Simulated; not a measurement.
# In4As4Ca2, PBE: a self-consistent calculation at fixed positions

Program: an electronic-structure code (development build), plane waves with its own PAW datasets. The cell matches entry 7707644 of the Crystallography Open Database, at 0.974 times its volume per atom.

## Input

Lengths are in Å, energies in eV and positions fractional. Keys for the starting density, mixing and convergence are left out.

```yaml
crystal:
  lattice:
    - [4.112197, 0.0, 0.0]
    - [-2.056098, 3.56127, 0.0]
    - [0.0, 0.0, 17.572153]
  atoms:
    - { symbol: In, position: [0.33333, 0.66667, 0.17198] }
    - { symbol: In, position: [0.66667, 0.33333, 0.67198] }
    - { symbol: In, position: [0.33333, 0.66667, 0.32802] }
    - { symbol: In, position: [0.66667, 0.33333, 0.82802] }
    - { symbol: As, position: [0.33333, 0.66667, 0.60362] }
    - { symbol: As, position: [0.66667, 0.33333, 0.10362] }
    - { symbol: As, position: [0.33333, 0.66667, 0.89638] }
    - { symbol: As, position: [0.66667, 0.33333, 0.39638] }
    - { symbol: Ca, position: [0.0, 0.0, 0.0] }
    - { symbol: Ca, position: [0.0, 0.0, 0.5] }
kpoints:
  mp_grid: { grid: [5, 5, 1], shift: [0.0, 0.0, 0.0] }
magnetization:
  spin_polarized: false
scf:
  occupations: { method: fermi_dirac }
  lower_state_search: "off"
hamiltonian:
  pseudopotentials: { kind: paw }
  xc: pbe
basis:
  ecutwfc: 420
```

## Result

- Free energy: -45455.3053 eV per cell, -4545.5305 eV per atom (its zero depends on the PAW datasets)
- Energy extrapolated to zero smearing: -45455.2976 eV per cell
- Valence electrons: 132
- k-points at the start of the run: 5
- Spin: not polarised

Electrons near each atom are the smooth valence density's integral over a sphere (radii in Å: In 1.40, As 1.40, Ca 1.40). The spheres may overlap, only waves up to 11 Å⁻¹ are summed, and the values aren't ionic charges.

| Atom | Electrons |
|---|---|
| In 1 | 11.52 |
| In 2 | 11.52 |
| In 3 | 11.52 |
| In 4 | 11.52 |
| As 5 | 14.21 |
| As 6 | 14.21 |
| As 7 | 14.21 |
| As 8 | 14.21 |
| Ca 9 | 8.46 |
| Ca 10 | 8.46 |

Long-wave Fourier components of the smooth valence density, as its integral over the cell times exp(-iG·r), in electrons:

| h k l | d, Å | Re | Im |
|---|---|---|---|
| 0 0 2 | 8.786 | 6.53 | 0.00 |
| 0 0 4 | 4.393 | -42.4 | 0.00 |
| 1 0 0 | 3.561 | -27.1 | 0.00 |
| 1 -1 0 | 3.561 | -27.1 | 0.00 |
| 0 1 0 | 3.561 | -27.1 | 0.00 |
| 1 -1 1 | 3.490 | 2.73 | 0.00 |
| 1 -1 -1 | 3.490 | -2.73 | 0.00 |
| 0 1 1 | 3.490 | 2.73 | 0.00 |
| 0 1 -1 | 3.490 | -2.73 | 0.00 |
| 1 0 1 | 3.490 | -2.73 | 0.00 |
| 1 0 -1 | 3.490 | 2.73 | 0.00 |
| 1 -1 2 | 3.300 | 15.5 | 0.00 |
| 1 -1 -2 | 3.300 | 15.5 | 0.00 |
| 0 1 2 | 3.300 | 15.5 | 0.00 |

This state isn't known to be the ground state.
